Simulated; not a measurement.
# I, PBE: a self-consistent calculation at fixed positions

Program: an electronic-structure code (development build), plane waves with its own PAW datasets. The system is an isolated atom, molecule or cluster in a periodic box.

## Input

Lengths are in Å, energies in eV and positions fractional. Keys for the starting density, mixing and convergence are left out.

```yaml
crystal:
  lattice:
    - [10.416098, 0.0, 0.0]
    - [0.0, 10.478877, 0.0]
    - [0.0, 0.0, 10.513524]
  atoms:
    - { symbol: I, position: [0.5, 0.5, 0.5], spin: 1.0 }
kpoints:
  mp_grid: { grid: [1, 1, 1], shift: [0.0, 0.0, 0.0] }
magnetization:
  spin_polarized: true
scf:
  occupations: { method: fermi_dirac }
hamiltonian:
  pseudopotentials: { kind: paw }
  xc: pbe
basis:
  ecutwfc: 420
```

## Result

- Free energy: -7511.7483 eV per cell, -7511.7483 eV per atom (its zero depends on the PAW datasets)
- Energy extrapolated to zero smearing: -7511.6517 eV per cell
- Valence electrons: 17
- k-points at the start of the run: 1
- Spin: collinear
- Total spin moment of the cell: about 1.0 μB

Electrons near each atom are the smooth valence density's integral over a sphere (radii in Å: I 1.40). The spheres may overlap, only waves up to 11 Å⁻¹ are summed, and the values aren't ionic charges. The spin moments are the program's own, from other spheres that don't overlap.

| Atom | Electrons | Spin moment, μB |
|---|---|---|
| I 1 | 14.89 | 0.99 |

Long-wave Fourier components of the smooth valence density, as its integral over the cell times exp(-iG·r), in electrons:

| h k l | d, Å | Re | Im |
|---|---|---|---|
| 0 0 1 | 10.514 | -16.1 | 0.00 |
| 0 1 0 | 10.479 | -16.1 | 0.00 |
| 1 0 0 | 10.416 | -16.1 | 0.00 |
| 0 1 1 | 7.422 | 15.3 | 0.00 |
| 0 1 -1 | 7.422 | 15.3 | 0.00 |
| 1 0 1 | 7.399 | 15.3 | 0.00 |
| 1 0 -1 | 7.399 | 15.3 | 0.00 |
| 1 1 0 | 7.387 | 15.3 | 0.00 |
| 1 -1 0 | 7.387 | 15.3 | 0.00 |
| 1 1 1 | 6.044 | -14.6 | 0.00 |
| 1 1 -1 | 6.044 | -14.6 | 0.00 |
| 1 -1 1 | 6.044 | -14.6 | 0.00 |
| 1 -1 -1 | 6.044 | -14.6 | 0.00 |
| 0 0 2 | 5.257 | 14.0 | 0.00 |

This state isn't known to be the ground state.
